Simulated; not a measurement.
# KClO3, r2SCAN: a self-consistent calculation at fixed positions

Program: an electronic-structure code (development build), plane waves with its own PAW datasets. The cell is a known structure type with other elements put in, at an estimated volume, with no exact symmetry. It was generated, and needn't be a real material.

## Input

Lengths are in Å, energies in eV and positions fractional. Keys for the starting density, mixing and convergence are left out.

```yaml
crystal:
  lattice:
    - [4.45532595, 0.04591728, 0.08330861]
    - [0.35659551, 4.30563718, 0.09380448]
    - [0.39670539, 0.37156108, 4.44238148]
  atoms:
    - { symbol: K, position: [0.011983, 0.000951, 0.986884] }
    - { symbol: Cl, position: [0.4924, 0.497584, 0.513105] }
    - { symbol: O, position: [0.589132, 0.578058, 0.129148] }
    - { symbol: O, position: [0.1179, 0.59276, 0.597028] }
    - { symbol: O, position: [0.59411, 0.114176, 0.540086] }
kpoints:
  mp_grid: { grid: [4, 4, 4], shift: [0.0, 0.0, 0.5] }
magnetization:
  spin_polarized: false
scf:
  occupations: { method: fermi_dirac }
  lower_state_search: "off"
hamiltonian:
  pseudopotentials: { kind: paw }
  xc: r2scan
basis:
  ecutwfc: 500
```

## Result

- Free energy: -4326.1259 eV per cell, -865.2252 eV per atom (its zero depends on the PAW datasets)
- Energy extrapolated to zero smearing: -4326.1259 eV per cell
- Valence electrons: 34
- k-points at the start of the run: 32
- Spin: not polarised

Electrons near each atom are the smooth valence density's integral over a sphere (radii in Å: K 1.40, Cl 1.28, O 0.95). The spheres may overlap, only waves up to 11 Å⁻¹ are summed, and the values aren't ionic charges.

| Atom | Electrons |
|---|---|
| K 1 | 7.83 |
| Cl 2 | 6.97 |
| O 3 | 5.55 |
| O 4 | 5.58 |
| O 5 | 5.60 |

Long-wave Fourier components of the smooth valence density, as the integral over the cell of the density times exp(-iG·r), in electrons:

| h k l | d, Å | Re | Im |
|---|---|---|---|
| 0 0 1 | 4.426 | -3.81 | 1.42 |
| 1 0 0 | 4.415 | -3.03 | 1.50 |
| 0 1 0 | 4.280 | -3.06 | 1.82 |
| 1 0 1 | 3.292 | 10.1 | 5.54 |
| 0 1 1 | 3.248 | 6.70 | 4.17 |
| 1 1 0 | 3.208 | 8.73 | 4.63 |
| 1 0 -1 | 2.982 | 3.41 | -2.36 |
| 1 -1 0 | 2.954 | 3.56 | -0.39 |
| 0 1 -1 | 2.930 | 4.19 | 0.56 |
| 1 1 1 | 2.803 | -0.67 | -11.9 |
| 1 -1 -1 | 2.463 | 11.6 | 4.74 |
| 1 -1 1 | 2.452 | 10.6 | -5.75 |
| 1 1 -1 | 2.431 | 10.1 | -7.50 |
| 0 0 2 | 2.213 | 9.02 | -8.03 |

This state isn't known to be the ground state.
